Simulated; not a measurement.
# Ni2Sn2Sc, PBEsol: a self-consistent calculation at fixed positions

Program: an electronic-structure code (development build), plane waves with its own PAW datasets. The cell is a known structure type with other elements put in, then strained and with its atoms displaced. It was generated, and needn't be a real material.

## Input

Lengths are in Å, energies in eV and positions fractional. Keys for the starting density, mixing and convergence are left out.

```yaml
crystal:
  lattice:
    - [-0.006522, 4.210098, 0.003821]
    - [4.229816, -0.006522, 0.012455]
    - [2.096666, 2.097193, -5.149176]
  atoms:
    - { symbol: Ni, position: [0.750283, 0.217415, 0.494644] }
    - { symbol: Ni, position: [0.297573, 0.766371, 0.467757] }
    - { symbol: Sn, position: [0.392205, 0.388289, 0.249781] }
    - { symbol: Sn, position: [0.668525, 0.617497, 0.706056] }
    - { symbol: Sc, position: [0.011386, 0.932082, 0.041078] }
kpoints:
  mp_grid: { grid: [5, 5, 4], shift: [0.5, 0.0, 0.5] }
magnetization:
  spin_polarized: false
scf:
  occupations: { method: cold, width: 0.0117 }
  lower_state_search: "off"
hamiltonian:
  pseudopotentials: { kind: paw }
  xc: pbesol
basis:
  ecutwfc: 420
```

## Result

- Free energy: -25622.0725 eV per cell, -5124.4145 eV per atom (its zero depends on the PAW datasets)
- Energy extrapolated to zero smearing: -25622.0725 eV per cell
- Valence electrons: 75
- k-points at the start of the run: 50
- Spin: not polarised

Electrons near each atom are the smooth valence density's integral over a sphere (radii in Å: Ni 1.38, Sn 1.40, Sc 1.40). The spheres may overlap, only waves up to 11 Å⁻¹ are summed, and the values aren't ionic charges.

| Atom | Electrons |
|---|---|
| Ni 1 | 17.97 |
| Ni 2 | 17.99 |
| Sn 3 | 12.68 |
| Sn 4 | 12.62 |
| Sc 5 | 9.34 |

Long-wave Fourier components of the smooth valence density, as its integral over the cell times exp(-iG·r), in electrons:

| h k l | d, Å | Re | Im |
|---|---|---|---|
| 0 0 1 | 5.157 | -26.8 | -6.52 |
| 0 1 0 | 3.921 | -3.36 | 3.69 |
| 0 1 1 | 3.905 | -5.41 | -0.38 |
| 1 0 0 | 3.900 | -9.46 | 2.56 |
| 1 0 1 | 3.895 | -4.08 | -1.85 |
| 1 -1 0 | 2.989 | -5.45 | -0.29 |
| 1 1 1 | 2.979 | -4.37 | -1.03 |
| 0 1 -1 | 2.676 | 9.21 | 2.28 |
| 1 0 -1 | 2.665 | 22.9 | -4.50 |
| 1 0 2 | 2.661 | 17.2 | -2.06 |
| 0 1 2 | 2.660 | 17.9 | 2.74 |
| 1 -1 1 | 2.589 | 29.1 | -5.84 |
| 1 1 0 | 2.586 | 28.7 | -0.41 |
| 1 -1 -1 | 2.583 | 25.3 | -7.94 |

This state isn't known to be the ground state.
